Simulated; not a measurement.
# Mn2Bi2, a composed functional: a self-consistent calculation at fixed positions

Program: an electronic-structure code (development build), plane waves with its own PAW datasets. The cell matches entry 9008899 of the Crystallography Open Database, at 1.016 times its volume per atom.

## Input

Lengths are in Å, energies in eV and positions fractional. Keys for the starting density, mixing and convergence are left out.

```yaml
crystal:
  lattice:
    - [4.323532, 0.0, 0.0]
    - [-2.161766, 3.744289, 0.0]
    - [0.0, 0.0, 6.153491]
  atoms:
    - { symbol: Mn, position: [0.0, 0.0, 0.0], spin: 4.5 }
    - { symbol: Mn, position: [0.0, 0.0, 0.5], spin: -4.5 }
    - { symbol: Bi, position: [0.33333, 0.66667, 0.25] }
    - { symbol: Bi, position: [0.66666, 0.33333, 0.75] }
kpoints:
  mp_grid: { grid: [5, 5, 3], shift: [0, 0, 0] }
magnetization:
  spin_polarized: true
scf:
  occupations: { method: fermi_dirac, width: 0.0151 }
hamiltonian:
  pseudopotentials: { kind: paw }
  xc:
    exchange: hjs_pbesol
    correlation: pbesol
    exx: { coeff: 0.343, omega: 0.207 }
basis:
  ecutwfc: 420
```

## Result

- Free energy: -32363.1225 eV per cell, -8090.7806 eV per atom (its zero depends on the PAW datasets)
- Energy extrapolated to zero smearing: -32363.1220 eV per cell
- Valence electrons: 60
- k-points at the start of the run: 12
- Spin: collinear
- Total spin moment of the cell: about -8.2 μB

Electrons near each atom are the smooth valence density's integral over a sphere (radii in Å: Mn 1.40, Bi 1.40). The spheres may overlap, only waves up to 11 Å⁻¹ are summed, and the values aren't ionic charges. The spin moments are the program's own, from other spheres that don't overlap.

| Atom | Electrons | Spin moment, μB |
|---|---|---|
| Mn 1 | 13.93 | -4.45 |
| Mn 2 | 13.93 | -4.45 |
| Bi 3 | 12.95 | 0.24 |
| Bi 4 | 12.95 | 0.24 |

Long-wave Fourier components of the smooth valence density, as its integral over the cell times exp(-iG·r), in electrons:

| h k l | d, Å | Re | Im |
|---|---|---|---|
| 1 0 0 | 3.744 | 13.3 | 0.00 |
| 0 1 0 | 3.744 | 13.3 | 0.00 |
| 1 -1 0 | 3.744 | 13.3 | 0.00 |
| 1 0 1 | 3.199 | -14.6 | 0.00 |
| 1 0 -1 | 3.199 | 14.6 | 0.00 |
| 0 1 1 | 3.199 | 14.6 | 0.00 |
| 0 1 -1 | 3.199 | -14.6 | 0.00 |
| 1 -1 1 | 3.199 | 14.6 | 0.00 |
| 1 -1 -1 | 3.199 | -14.6 | 0.00 |
| 0 0 2 | 3.077 | 4.58 | 0.00 |
| 0 1 2 | 2.377 | 23.3 | 0.00 |
| 0 1 -2 | 2.377 | 23.3 | 0.00 |
| 1 0 2 | 2.377 | 23.3 | 0.00 |
| 1 0 -2 | 2.377 | 23.3 | 0.00 |

This state isn't known to be the ground state.
